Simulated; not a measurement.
# Ce2, a composed functional: a self-consistent calculation at fixed positions

Program: an electronic-structure code (development build), plane waves with its own PAW datasets. The cell is strained, with displaced atoms. It was generated, and needn't be a real material.

## Input

Lengths are in Å, energies in eV and positions fractional. Keys for the starting density, mixing and convergence are left out.

```yaml
crystal:
  lattice:
    - [1.51573862, 3.04667884, -0.0136196]
    - [1.53568477, -3.05695242, -0.04740108]
    - [0.10346299, -0.02950185, -5.34384405]
  atoms:
    - { symbol: Ce, position: [0.15187241, 0.91616181, 0.74846544] }
    - { symbol: Ce, position: [0.89804312, 0.13447777, 0.24141241] }
kpoints:
  mp_grid: { grid: [4, 4, 2], shift: [0, 0, 0] }
magnetization:
  spin_polarized: false
scf:
  occupations: { method: fermi_dirac, width: 0.0332 }
hamiltonian:
  pseudopotentials: { kind: paw }
  xc: { preset: r2scan0, exx: 0.262 }
basis:
  ecutwfc: 500
```

## Result

The hybrid ran on the mesh above. Its free energy and density were then corrected to a 7×7×4 mesh, by adding the change that an r2SCAN run showed between the two meshes.

- Free energy: -13175.5345 eV per cell, -6587.7672 eV per atom (its zero depends on the PAW datasets)
- Valence electrons: 24
- k-points at the start of the run: 20
- Spin: not polarised

Electrons near each atom are the smooth valence density's integral over a sphere (radii in Å: Ce 1.40). The spheres may overlap, only waves up to 11 Å⁻¹ are summed, and the values aren't ionic charges.

| Atom | Electrons |
|---|---|
| Ce 1 | 9.59 |
| Ce 2 | 9.59 |

Long-wave Fourier components of the smooth valence density, as its integral over the cell times exp(-iG·r), in electrons:

| h k l | d, Å | Re | Im |
|---|---|---|---|
| 0 0 1 | 5.340 | 0.39 | 0.01 |
| 1 -1 0 | 3.052 | 0.82 | 0.00 |
| 0 1 0 | 2.735 | 5.64 | -0.90 |
| 1 0 0 | 2.721 | 5.02 | -0.79 |
| 0 0 2 | 2.670 | -6.85 | -0.44 |
| 1 -1 -1 | 2.662 | -6.77 | 0.20 |
| 1 -1 1 | 2.637 | 6.64 | 0.23 |
| 0 1 1 | 2.475 | -3.45 | 0.44 |
| 1 0 1 | 2.455 | 4.02 | -0.51 |
| 0 1 -1 | 2.396 | 3.32 | -0.64 |
| 1 0 -1 | 2.396 | -3.56 | 0.68 |
| 1 -1 -2 | 2.020 | -0.37 | 0.02 |
| 1 -1 2 | 1.999 | -0.12 | -0.01 |
| 0 1 2 | 1.950 | -1.90 | 0.18 |

This state isn't known to be the ground state.
